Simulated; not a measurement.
# K2F6RuLi, PBE: a self-consistent calculation at fixed positions

Program: an electronic-structure code (development build), plane waves with its own PAW datasets. The cell is a known structure type with other elements put in, at an estimated volume. It was generated, and needn't be a real material.

## Input

Lengths are in Å, energies in eV and positions fractional. Keys for the starting density, mixing and convergence are left out.

```yaml
crystal:
  lattice:
    - [0.0, 4.08081008, 4.08081008]
    - [4.08081008, 0.0, 4.08081008]
    - [4.08081008, 4.08081008, 0.0]
  atoms:
    - { symbol: K, position: [0.25, 0.25, 0.25] }
    - { symbol: K, position: [0.75, 0.75, 0.75] }
    - { symbol: F, position: [0.762, 0.238, 0.238] }
    - { symbol: F, position: [0.238, 0.762, 0.238] }
    - { symbol: F, position: [0.238, 0.762, 0.762] }
    - { symbol: F, position: [0.762, 0.238, 0.762] }
    - { symbol: F, position: [0.238, 0.238, 0.762] }
    - { symbol: F, position: [0.762, 0.762, 0.238] }
    - { symbol: Ru, position: [0.0, 0.0, 0.0], spin: -0.26 }
    - { symbol: Li, position: [0.5, 0.5, 0.5] }
kpoints:
  mp_grid: { grid: [4, 4, 4], shift: [0.0, 0.0, 0.0] }
magnetization:
  spin_polarized: true
scf:
  occupations: { method: gaussian, width: 0.1272 }
hamiltonian:
  pseudopotentials: { kind: paw }
  xc: pbe
basis:
  ecutwfc: 420
```

## Result

- Free energy: -14016.1670 eV per cell, -1401.6167 eV per atom (its zero depends on the PAW datasets)
- Valence electrons: 79
- Spin: collinear
- Total spin moment of the cell: about -1.0 μB

Electrons near each atom are the smooth valence density's integral over a sphere (radii in Å: K 1.40, F 0.96, Ru 1.40, Li 1.40). The spheres may overlap, only waves up to 11 Å⁻¹ are summed, and the values aren't ionic charges. The spin moments are the program's own, from other spheres that don't overlap.

| Atom | Electrons | Spin moment, μB |
|---|---|---|
| K 1 | 7.83 | 0.00 |
| K 2 | 7.83 | 0.00 |
| F 3 | 6.74 | -0.03 |
| F 4 | 6.74 | -0.03 |
| F 5 | 6.74 | -0.03 |
| F 6 | 6.74 | -0.03 |
| F 7 | 6.74 | -0.03 |
| F 8 | 6.74 | -0.03 |
| Ru 9 | 15.90 | -0.58 |
| Li 10 | 2.87 | 0.00 |

Long-wave Fourier components of the smooth valence density, as its integral over the cell times exp(-iG·r), in electrons:

| h k l | d, Å | Re | Im |
|---|---|---|---|
| 0 0 1 | 4.712 | 13.2 | 0.00 |
| 0 1 0 | 4.712 | 13.2 | 0.00 |
| 1 0 0 | 4.712 | 13.2 | 0.00 |
| 1 1 1 | 4.712 | 13.2 | 0.00 |
| 0 1 1 | 4.081 | 13.8 | 0.00 |
| 1 0 1 | 4.081 | 13.8 | 0.00 |
| 1 1 0 | 4.081 | 13.8 | 0.00 |
| 1 2 1 | 2.886 | 10.2 | 0.00 |
| 2 1 1 | 2.886 | 10.2 | 0.00 |
| 0 1 -1 | 2.886 | 10.2 | 0.00 |
| 1 0 -1 | 2.886 | 10.2 | 0.00 |
| 1 1 2 | 2.886 | 10.2 | 0.00 |
| 1 -1 0 | 2.886 | 10.2 | 0.00 |
| 0 1 2 | 2.461 | 5.46 | 0.00 |

This state isn't known to be the ground state.
